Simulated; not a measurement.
# Au3Y3Tl3, PBE: a self-consistent calculation at fixed positions

Program: an electronic-structure code (development build), plane waves with its own PAW datasets. The cell is a known structure type with other elements put in, then strained and with its atoms displaced. It was generated, and needn't be a real material.

## Input

Lengths are in Å, energies in eV and positions fractional. Keys for the starting density, mixing and convergence are left out.

```yaml
crystal:
  lattice:
    - [4.058272, 6.871084, 0.153184]
    - [-3.770616, 6.705005, 0.084025]
    - [0.035132, 0.069571, 3.966471]
  atoms:
    - { symbol: Au, position: [0.336658, 0.339622, 0.984124] }
    - { symbol: Au, position: [0.656271, 0.658862, 0.985245] }
    - { symbol: "Y", position: [0.592839, 0.396371, 0.534845] }
    - { symbol: "Y", position: [0.426449, 0.021345, 0.485917] }
    - { symbol: "Y", position: [0.013667, 0.573401, 0.499072] }
    - { symbol: Au, position: [0.999399, 0.992709, 0.511634] }
    - { symbol: Tl, position: [0.250547, 0.775388, 0.976624] }
    - { symbol: Tl, position: [0.759561, 0.989773, 0.994268] }
    - { symbol: Tl, position: [0.013034, 0.234125, 0.998944] }
kpoints:
  mp_grid: { grid: [3, 3, 5], shift: [0.5, 0.5, 0.0] }
magnetization:
  spin_polarized: false
scf:
  occupations: { method: fermi_dirac }
  lower_state_search: "off"
hamiltonian:
  pseudopotentials: { kind: paw }
  xc: pbe
basis:
  ecutwfc: 420
```

## Result

- Free energy: -85330.8595 eV per cell, -9481.2066 eV per atom (its zero depends on the PAW datasets)
- Energy extrapolated to zero smearing: -85330.8037 eV per cell
- Valence electrons: 129
- k-points at the start of the run: 23
- Spin: not polarised

Electrons near each atom are the smooth valence density's integral over a sphere (radii in Å: Au 1.40, Y 1.40, Tl 1.40). The spheres may overlap, only waves up to 11 Å⁻¹ are summed, and the values aren't ionic charges.

| Atom | Electrons |
|---|---|
| Au 1 | 17.96 |
| Au 2 | 17.87 |
| Y 3 | 8.82 |
| Y 4 | 8.82 |
| Y 5 | 8.78 |
| Au 6 | 18.08 |
| Tl 7 | 11.45 |
| Tl 8 | 11.47 |
| Tl 9 | 11.44 |

Long-wave Fourier components of the smooth valence density, as its integral over the cell times exp(-iG·r), in electrons:

| h k l | d, Å | Re | Im |
|---|---|---|---|
| 1 0 0 | 6.903 | 3.87 | -1.10 |
| 1 1 0 | 6.780 | 6.54 | 1.07 |
| 0 1 0 | 6.656 | 6.38 | -1.36 |
| 2 1 0 | 3.987 | 25.1 | -2.68 |
| 0 0 1 | 3.964 | 20.3 | 6.33 |
| 1 -1 0 | 3.911 | 26.9 | 3.25 |
| 1 2 0 | 3.845 | 27.4 | 6.82 |
| 1 0 1 | 3.486 | -14.5 | -1.98 |
| 1 1 1 | 3.475 | -11.6 | -0.97 |
| 2 0 0 | 3.451 | 5.89 | -2.46 |
| 0 1 1 | 3.410 | -13.2 | -0.09 |
| 0 1 -1 | 3.402 | -12.6 | 2.86 |
| 1 0 -1 | 3.391 | -14.3 | 0.02 |
| 2 2 0 | 3.390 | 1.24 | -3.30 |

This state isn't known to be the ground state.
